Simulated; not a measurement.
# SO4Zn, r2SCAN: a self-consistent calculation at fixed positions

Program: an electronic-structure code (development build), plane waves with its own PAW datasets. The cell matches entry 1539120 of the Crystallography Open Database, at 0.990 times its volume per atom.

## Input

Lengths are in Å, energies in eV and positions fractional. Keys for the starting density, mixing and convergence are left out.

```yaml
crystal:
  lattice:
    - [0.0, 3.576305, 3.576305]
    - [3.576305, 0.0, 3.576305]
    - [3.576305, 3.576305, 0.0]
  atoms:
    - { symbol: S, position: [0.0, 0.0, 0.0] }
    - { symbol: O, position: [0.88, 0.88, 0.88] }
    - { symbol: O, position: [0.88, 0.88, 0.36] }
    - { symbol: O, position: [0.36, 0.88, 0.88] }
    - { symbol: O, position: [0.88, 0.36, 0.88] }
    - { symbol: Zn, position: [0.75, 0.75, 0.75] }
kpoints:
  mp_grid: { grid: [4, 4, 4], shift: [0.0, 0.0, 0.0] }
magnetization:
  spin_polarized: false
scf:
  occupations: { method: gaussian, width: 0.0835 }
  lower_state_search: "off"
hamiltonian:
  pseudopotentials: { kind: paw }
  xc: r2scan
basis:
  ecutwfc: 500
```

## Result

- Free energy: -6499.8468 eV per cell, -1083.3078 eV per atom (its zero depends on the PAW datasets)
- Energy extrapolated to zero smearing: -6499.8468 eV per cell
- Valence electrons: 42
- k-points at the start of the run: 8
- Spin: not polarised

Electrons near each atom are the smooth valence density's integral over a sphere (radii in Å: S 1.32, O 0.95, Zn 1.40). The spheres may overlap, only waves up to 11 Å⁻¹ are summed, and the values aren't ionic charges.

| Atom | Electrons |
|---|---|
| S 1 | 9.97 |
| O 2 | 6.17 |
| O 3 | 6.17 |
| O 4 | 6.17 |
| O 5 | 6.17 |
| Zn 6 | 15.58 |

Long-wave Fourier components of the smooth valence density, as the integral over the cell of the density times exp(-iG·r), in electrons:

| h k l | d, Å | Re | Im |
|---|---|---|---|
| 0 0 1 | 4.130 | 11.5 | 16.3 |
| 0 1 0 | 4.130 | 11.5 | 16.3 |
| 1 0 0 | 4.130 | 11.5 | 16.3 |
| 1 1 1 | 4.130 | 11.5 | -16.3 |
| 0 1 1 | 3.576 | -4.97 | 0.00 |
| 1 0 1 | 3.576 | -4.97 | 0.00 |
| 1 1 0 | 3.576 | -4.97 | 0.00 |
| 0 1 -1 | 2.529 | 9.15 | 0.00 |
| 1 0 -1 | 2.529 | 9.15 | 0.00 |
| 1 1 2 | 2.529 | 9.15 | 0.00 |
| 1 2 1 | 2.529 | 9.15 | 0.00 |
| 1 -1 0 | 2.529 | 9.15 | 0.00 |
| 2 1 1 | 2.529 | 9.15 | 0.00 |
| 0 1 2 | 2.157 | -3.62 | -1.92 |

This state isn't known to be the ground state.
